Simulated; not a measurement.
# HfHgF3, r2SCAN: a self-consistent calculation at fixed positions

Program: an electronic-structure code (development build), plane waves with its own PAW datasets. The cell is a known structure type with other elements put in, at an estimated volume. It was generated, and needn't be a real material.

## Input

Lengths are in Å, energies in eV and positions fractional. Keys for the starting density, mixing and convergence are left out.

```yaml
crystal:
  lattice:
    - [4.063238, 0.0, 0.0]
    - [0.0, 4.063238, 0.0]
    - [0.0, 0.0, 4.063238]
  atoms:
    - { symbol: Hf, position: [0.0, 0.0, 0.0] }
    - { symbol: Hg, position: [0.5, 0.5, 0.5] }
    - { symbol: F, position: [0.0, 0.5, 0.5] }
    - { symbol: F, position: [0.5, 0.0, 0.5] }
    - { symbol: F, position: [0.5, 0.5, 0.0] }
kpoints:
  mp_grid: { grid: [5, 5, 5], shift: [0.0, 0.0, 0.0] }
magnetization:
  spin_polarized: false
scf:
  occupations: { method: fermi_dirac }
  lower_state_search: "off"
hamiltonian:
  pseudopotentials: { kind: paw }
  xc: r2scan
basis:
  ecutwfc: 500
```

## Result

- Free energy: -31982.1819 eV per cell, -6396.4364 eV per atom (its zero depends on the PAW datasets)
- Energy extrapolated to zero smearing: -31982.1212 eV per cell
- Valence electrons: 67
- k-points at the start of the run: 10
- Spin: not polarised

Electrons near each atom are the smooth valence density's integral over a sphere (radii in Å: Hf 1.40, Hg 1.40, F 0.96). The spheres may overlap, only waves up to 11 Å⁻¹ are summed, and the values aren't ionic charges.

| Atom | Electrons |
|---|---|
| Hf 1 | 23.61 |
| Hg 2 | 19.33 |
| F 3 | 6.83 |
| F 4 | 6.83 |
| F 5 | 6.83 |

Long-wave Fourier components of the smooth valence density, as its integral over the cell times exp(-iG·r), in electrons:

| h k l | d, Å | Re | Im |
|---|---|---|---|
| 0 0 1 | 4.063 | -1.03 | 0.00 |
| 0 1 0 | 4.063 | -1.03 | 0.00 |
| 1 0 0 | 4.063 | -1.03 | 0.00 |
| 0 1 1 | 2.873 | 23.6 | 0.00 |
| 0 1 -1 | 2.873 | 23.6 | 0.00 |
| 1 0 1 | 2.873 | 23.6 | 0.00 |
| 1 0 -1 | 2.873 | 23.6 | 0.00 |
| 1 1 0 | 2.873 | 23.6 | 0.00 |
| 1 -1 0 | 2.873 | 23.6 | 0.00 |
| 1 1 1 | 2.346 | 18.4 | 0.00 |
| 1 1 -1 | 2.346 | 18.4 | 0.00 |
| 1 -1 1 | 2.346 | 18.4 | 0.00 |
| 1 -1 -1 | 2.346 | 18.4 | 0.00 |
| 0 0 2 | 2.032 | 33.0 | 0.00 |

This state isn't known to be the ground state.
